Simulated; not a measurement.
# SiF6, a composed functional: a self-consistent calculation at fixed positions

Program: an electronic-structure code (development build), plane waves with its own PAW datasets. The system is an isolated atom, molecule or cluster in a periodic box.

## Input

Lengths are in Å, energies in eV and positions fractional. Keys for the starting density, mixing and convergence are left out.

```yaml
crystal:
  lattice:
    - [10.601866, 0.0, 0.0]
    - [0.0, 10.601866, 0.0]
    - [0.0, 0.0, 10.601866]
  atoms:
    - { symbol: Si, position: [0.5, 0.5, 0.5] }
    - { symbol: F, position: [0.662408684, 0.5, 0.5] }
    - { symbol: F, position: [0.5, 0.662408684, 0.5] }
    - { symbol: F, position: [0.337591316, 0.5, 0.5] }
    - { symbol: F, position: [0.5, 0.337591316, 0.5] }
    - { symbol: F, position: [0.5, 0.5, 0.662408684] }
    - { symbol: F, position: [0.5, 0.5, 0.337591316] }
kpoints:
  mp_grid: { grid: [1, 1, 1], shift: [0.0, 0.0, 0.0] }
magnetization:
  spin_polarized: false
scf:
  occupations: { method: fermi_dirac }
  lower_state_search: "off"
hamiltonian:
  pseudopotentials: { kind: paw }
  xc: { exchange: { b88: 0.12, pbe: 0.88 }, correlation: pbe }
basis:
  ecutwfc: 420
```

## Result

- Free energy: -5484.7718 eV per cell, -783.5388 eV per atom (its zero depends on the PAW datasets)
- Energy extrapolated to zero smearing: -5484.5787 eV per cell
- Valence electrons: 46
- k-points at the start of the run: 1
- Spin: not polarised

Electrons near each atom are the smooth valence density's integral over a sphere (radii in Å: Si 1.40, F 0.96). The spheres may overlap, only waves up to 11 Å⁻¹ are summed, and the values aren't ionic charges.

| Atom | Electrons |
|---|---|
| Si 1 | 7.24 |
| F 2 | 6.61 |
| F 3 | 6.61 |
| F 4 | 6.61 |
| F 5 | 6.61 |
| F 6 | 6.61 |
| F 7 | 6.61 |

Long-wave Fourier components of the smooth valence density, as its integral over the cell times exp(-iG·r), in electrons:

| h k l | d, Å | Re | Im |
|---|---|---|---|
| 0 0 1 | 10.602 | -38.0 | 0.00 |
| 0 1 0 | 10.602 | -38.0 | 0.00 |
| 1 0 0 | 10.602 | -38.0 | 0.00 |
| 0 1 1 | 7.497 | 30.4 | 0.00 |
| 0 1 -1 | 7.497 | 30.4 | 0.00 |
| 1 0 1 | 7.497 | 30.4 | 0.00 |
| 1 0 -1 | 7.497 | 30.4 | 0.00 |
| 1 1 0 | 7.497 | 30.4 | 0.00 |
| 1 -1 0 | 7.497 | 30.4 | 0.00 |
| 1 1 1 | 6.121 | -23.2 | 0.00 |
| 1 1 -1 | 6.121 | -23.2 | 0.00 |
| 1 -1 1 | 6.121 | -23.2 | 0.00 |
| 1 -1 -1 | 6.121 | -23.2 | 0.00 |
| 0 0 2 | 5.301 | 22.2 | 0.00 |

This state isn't known to be the ground state.
